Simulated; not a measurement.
# PbCs2Cl6, PBEsol: a self-consistent calculation at fixed positions

Program: an electronic-structure code (development build), plane waves with its own PAW datasets. The cell is strained, with displaced atoms. It was generated, and needn't be a real material.

## Input

Lengths are in Å, energies in eV and positions fractional. Keys for the starting density, mixing and convergence are left out.

```yaml
crystal:
  lattice:
    - [-0.00968, 5.13317, 5.064775]
    - [5.227254, -0.046169, 5.101263]
    - [5.18439, 5.126794, -0.003304]
  atoms:
    - { symbol: Pb, position: [0.044326, 0.987997, 0.970498] }
    - { symbol: Cs, position: [0.232817, 0.273582, 0.226976] }
    - { symbol: Cs, position: [0.666353, 0.792862, 0.776399] }
    - { symbol: Cl, position: [0.745906, 0.215804, 0.232475] }
    - { symbol: Cl, position: [0.285965, 0.73424, 0.244277] }
    - { symbol: Cl, position: [0.256408, 0.76971, 0.691175] }
    - { symbol: Cl, position: [0.759713, 0.215872, 0.7124] }
    - { symbol: Cl, position: [0.259633, 0.246344, 0.763727] }
    - { symbol: Cl, position: [0.727629, 0.709018, 0.297628] }
kpoints:
  mp_grid: { grid: [3, 3, 3], shift: [0.5, 0.0, 0.0] }
magnetization:
  spin_polarized: false
scf:
  occupations: { method: fermi_dirac }
  lower_state_search: "off"
hamiltonian:
  pseudopotentials: { kind: paw }
  xc: pbesol
basis:
  ecutwfc: 420
```

## Result

- Free energy: -29302.2296 eV per cell, -3255.8033 eV per atom (its zero depends on the PAW datasets)
- Energy extrapolated to zero smearing: -29302.2064 eV per cell
- Valence electrons: 74
- k-points at the start of the run: 14
- Spin: not polarised

Electrons near each atom are the smooth valence density's integral over a sphere (radii in Å: Pb 1.40, Cs 1.40, Cl 1.28). The spheres may overlap, only waves up to 11 Å⁻¹ are summed, and the values aren't ionic charges.

| Atom | Electrons |
|---|---|
| Pb 1 | 11.90 |
| Cs 2 | 6.69 |
| Cs 3 | 6.71 |
| Cl 4 | 6.14 |
| Cl 5 | 6.13 |
| Cl 6 | 6.12 |
| Cl 7 | 6.12 |
| Cl 8 | 6.20 |
| Cl 9 | 6.07 |

Long-wave Fourier components of the smooth valence density, as the integral over the cell of the density times exp(-iG·r), in electrons:

| h k l | d, Å | Re | Im |
|---|---|---|---|
| 0 1 0 | 5.993 | 13.5 | 0.74 |
| 1 0 0 | 5.936 | 5.87 | -3.69 |
| 0 0 1 | 5.928 | 9.33 | 1.74 |
| 1 1 1 | 5.922 | 8.04 | -0.29 |
| 0 1 1 | 5.210 | 10.1 | 4.82 |
| 1 0 1 | 5.153 | 10.2 | -3.68 |
| 1 1 0 | 5.085 | 10.0 | -4.83 |
| 1 -1 0 | 3.682 | 6.82 | 3.22 |
| 1 2 1 | 3.651 | 8.39 | -1.68 |
| 1 1 2 | 3.645 | 9.68 | -6.35 |
| 0 1 -1 | 3.633 | 8.05 | -7.20 |
| 1 0 -1 | 3.627 | 6.67 | -3.73 |
| 2 1 1 | 3.605 | 7.04 | 2.67 |
| 0 2 1 | 3.148 | 4.64 | 3.39 |

This state isn't known to be the ground state.
